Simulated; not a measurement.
# YbSi2Mn2, PBE: a self-consistent calculation at fixed positions

Program: an electronic-structure code (development build), plane waves with its own PAW datasets. The cell is a known structure type with other elements put in, then strained and with its atoms displaced. It was generated, and needn't be a real material.

## Input

Lengths are in Å, energies in eV and positions fractional. Keys for the starting density, mixing and convergence are left out.

```yaml
crystal:
  lattice:
    - [-0.016838, 3.833205, 0.003943]
    - [3.844075, -0.016838, 0.015275]
    - [1.893251, 1.902927, -5.282715]
  atoms:
    - { symbol: Yb, position: [0.979316, 0.022614, 0.007354] }
    - { symbol: Si, position: [0.384297, 0.353568, 0.252657] }
    - { symbol: Si, position: [0.618898, 0.628044, 0.733941] }
    - { symbol: Mn, position: [0.750185, 0.224899, 0.50954] }
    - { symbol: Mn, position: [0.235513, 0.760477, 0.499616] }
kpoints:
  mp_grid: { grid: [5, 5, 4], shift: [0.0, 0.5, 0.5] }
magnetization:
  spin_polarized: false
scf:
  occupations: { method: fermi_dirac }
  lower_state_search: "off"
hamiltonian:
  pseudopotentials: { kind: paw }
  xc: pbe
basis:
  ecutwfc: 420
```

## Result

- Free energy: -22866.1745 eV per cell, -4573.2349 eV per atom (its zero depends on the PAW datasets)
- Energy extrapolated to zero smearing: -22866.0208 eV per cell
- Valence electrons: 62
- k-points at the start of the run: 50
- Spin: not polarised

Electrons near each atom are the smooth valence density's integral over a sphere (radii in Å: Yb 1.40, Si 1.40, Mn 1.40). The spheres may overlap, only waves up to 11 Å⁻¹ are summed, and the values aren't ionic charges.

| Atom | Electrons |
|---|---|
| Yb 1 | 22.08 |
| Si 2 | 3.82 |
| Si 3 | 3.94 |
| Mn 4 | 15.03 |
| Mn 5 | 15.03 |

Long-wave Fourier components of the smooth valence density, as its integral over the cell times exp(-iG·r), in electrons:

| h k l | d, Å | Re | Im |
|---|---|---|---|
| 0 0 1 | 5.292 | -6.03 | -0.21 |
| 0 1 0 | 3.622 | 18.4 | -2.60 |
| 1 0 0 | 3.606 | 16.5 | 2.44 |
| 0 1 1 | 3.604 | 13.5 | -3.70 |
| 1 0 1 | 3.602 | 14.2 | 1.42 |
| 1 -1 0 | 2.726 | -2.84 | 4.05 |
| 1 1 1 | 2.702 | -2.50 | -1.96 |
| 0 0 2 | 2.646 | 32.6 | -2.64 |
| 0 1 -1 | 2.609 | 13.3 | -1.63 |
| 1 0 -1 | 2.599 | 15.4 | 2.54 |
| 1 0 2 | 2.593 | 18.0 | 0.62 |
| 0 1 2 | 2.589 | 16.4 | -3.32 |
| 1 -1 1 | 2.428 | 31.1 | 2.66 |
| 1 -1 -1 | 2.420 | 31.1 | 4.90 |

This state isn't known to be the ground state.
